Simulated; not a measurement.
# As2Ag6O8, r2SCAN: a self-consistent calculation at fixed positions

Program: an electronic-structure code (development build), plane waves with its own PAW datasets. The cell is a known structure type with other elements put in, at an estimated volume. It was generated, and needn't be a real material.

## Input

Lengths are in Å, energies in eV and positions fractional. Keys for the starting density, mixing and convergence are left out.

```yaml
crystal:
  lattice:
    - [6.076159, 0.0, 0.0]
    - [0.0, 6.076159, 0.0]
    - [0.0, 0.0, 6.076159]
  atoms:
    - { symbol: As, position: [0.0, 0.0, 0.0] }
    - { symbol: As, position: [0.5, 0.5, 0.5] }
    - { symbol: Ag, position: [0.5, 0.25, 0.0] }
    - { symbol: Ag, position: [0.75, 0.0, 0.5] }
    - { symbol: Ag, position: [0.5, 0.75, 0.0] }
    - { symbol: Ag, position: [0.25, 0.0, 0.5] }
    - { symbol: Ag, position: [0.0, 0.5, 0.25] }
    - { symbol: Ag, position: [0.0, 0.5, 0.75] }
    - { symbol: O, position: [0.345, 0.345, 0.345] }
    - { symbol: O, position: [0.845, 0.155, 0.155] }
    - { symbol: O, position: [0.655, 0.655, 0.345] }
    - { symbol: O, position: [0.155, 0.845, 0.155] }
    - { symbol: O, position: [0.345, 0.655, 0.655] }
    - { symbol: O, position: [0.845, 0.845, 0.845] }
    - { symbol: O, position: [0.655, 0.345, 0.655] }
    - { symbol: O, position: [0.155, 0.155, 0.845] }
kpoints:
  mp_grid: { grid: [3, 3, 3], shift: [0.5, 0.5, 0.5] }
magnetization:
  spin_polarized: false
scf:
  occupations: { method: fermi_dirac }
  lower_state_search: "off"
hamiltonian:
  pseudopotentials: { kind: paw }
  xc: r2scan
basis:
  ecutwfc: 500
```

## Result

- Free energy: -59891.8946 eV per cell, -3743.2434 eV per atom (its zero depends on the PAW datasets)
- Energy extrapolated to zero smearing: -59891.8934 eV per cell
- Valence electrons: 192
- k-points at the start of the run: 4
- Spin: not polarised

Electrons near each atom are the smooth valence density's integral over a sphere (radii in Å: As 1.40, Ag 1.40, O 0.95). The spheres may overlap, only waves up to 11 Å⁻¹ are summed, and the values aren't ionic charges.

| Atom | Electrons |
|---|---|
| As 1 | 17.77 |
| As 2 | 17.77 |
| Ag 3 | 17.91 |
| Ag 4 | 17.91 |
| Ag 5 | 17.91 |
| Ag 6 | 17.91 |
| Ag 7 | 17.91 |
| Ag 8 | 17.91 |
| O 9 | 5.85 |
| O 10 | 5.85 |
| O 11 | 5.85 |
| O 12 | 5.85 |
| O 13 | 5.85 |
| O 14 | 5.85 |
| O 15 | 5.85 |
| O 16 | 5.85 |

Long-wave Fourier components of the smooth valence density, as its integral over the cell times exp(-iG·r), in electrons:

| h k l | d, Å | Re | Im |
|---|---|---|---|
| 0 1 1 | 4.296 | 6.08 | 0.00 |
| 0 1 -1 | 4.296 | 6.08 | 0.00 |
| 1 0 1 | 4.296 | 6.08 | 0.00 |
| 1 0 -1 | 4.296 | 6.08 | 0.00 |
| 1 1 0 | 4.296 | 6.08 | 0.00 |
| 1 -1 0 | 4.296 | 6.08 | 0.00 |
| 0 0 2 | 3.038 | 32.1 | 0.00 |
| 0 2 0 | 3.038 | 32.1 | 0.00 |
| 2 0 0 | 3.038 | 32.1 | 0.00 |
| 0 1 2 | 2.717 | 47.1 | 0.00 |
| 0 1 -2 | 2.717 | 47.1 | 0.00 |
| 0 2 1 | 2.717 | -47.1 | 0.00 |
| 0 2 -1 | 2.717 | -47.1 | 0.00 |
| 1 0 2 | 2.717 | -47.1 | 0.00 |

This state isn't known to be the ground state.
